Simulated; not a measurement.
# O4CaGeLi2, PBE: a self-consistent calculation at fixed positions

Program: an electronic-structure code (development build), plane waves with its own PAW datasets. The cell is disordered. It was generated, and needn't be a real material.

## Input

Lengths are in Å, energies in eV and positions fractional. Keys for the starting density, mixing and convergence are left out.

```yaml
crystal:
  lattice:
    - [4.059666, 0.197434, 0.851864]
    - [-0.124372, 4.043532, 0.533195]
    - [-0.106544, -0.293257, 5.762785]
  atoms:
    - { symbol: O, position: [0.15547, 0.836151, 0.061369] }
    - { symbol: O, position: [0.510395, 0.721405, 0.668298] }
    - { symbol: O, position: [0.92453, 0.501099, 0.241219] }
    - { symbol: O, position: [0.283502, 0.518226, 0.348135] }
    - { symbol: Ca, position: [0.601146, 0.015771, 0.242762] }
    - { symbol: Ge, position: [0.457465, 0.192004, 0.792168] }
    - { symbol: Li, position: [0.015964, 0.020482, 0.592074] }
    - { symbol: Li, position: [0.923981, 0.50382, 0.870754] }
kpoints:
  mp_grid: { grid: [5, 5, 3], shift: [0.0, 0.0, 0.5] }
magnetization:
  spin_polarized: false
scf:
  occupations: { method: fermi_dirac }
  lower_state_search: "off"
hamiltonian:
  pseudopotentials: { kind: paw }
  xc: pbe
basis:
  ecutwfc: 420
```

## Result

- Free energy: -8786.1949 eV per cell, -1098.2744 eV per atom (its zero depends on the PAW datasets)
- Energy extrapolated to zero smearing: -8786.1609 eV per cell
- Valence electrons: 54
- k-points at the start of the run: 38
- Spin: not polarised

Electrons near each atom are the smooth valence density's integral over a sphere (radii in Å: O 0.95, Ca 1.40, Ge 1.40, Li 1.40). The spheres may overlap, only waves up to 11 Å⁻¹ are summed, and the values aren't ionic charges.

| Atom | Electrons |
|---|---|
| O 1 | 5.49 |
| O 2 | 5.53 |
| O 3 | 5.46 |
| O 4 | 5.40 |
| Ca 5 | 8.60 |
| Ge 6 | 12.89 |
| Li 7 | 2.75 |
| Li 8 | 2.98 |

Long-wave Fourier components of the smooth valence density, as the integral over the cell of the density times exp(-iG·r), in electrons:

| h k l | d, Å | Re | Im |
|---|---|---|---|
| 0 0 1 | 5.657 | 2.79 | -0.40 |
| 1 0 0 | 4.080 | -11.1 | -4.56 |
| 0 1 0 | 4.065 | 2.46 | -1.23 |
| 1 0 1 | 3.637 | 5.04 | -11.8 |
| 0 1 1 | 3.423 | 10.2 | 2.57 |
| 0 1 -1 | 3.191 | -3.01 | -4.93 |
| 1 0 -1 | 3.056 | 0.13 | 9.36 |
| 1 1 0 | 2.924 | -7.05 | 7.96 |
| 1 -1 0 | 2.838 | -9.37 | -4.72 |
| 0 0 2 | 2.828 | -17.4 | 1.29 |
| 1 1 1 | 2.816 | 0.88 | 1.78 |
| 1 -1 1 | 2.616 | 2.82 | -2.63 |
| 1 0 2 | 2.551 | 14.5 | -7.44 |
| 1 -1 -1 | 2.464 | -12.9 | -17.2 |

This state isn't known to be the ground state.
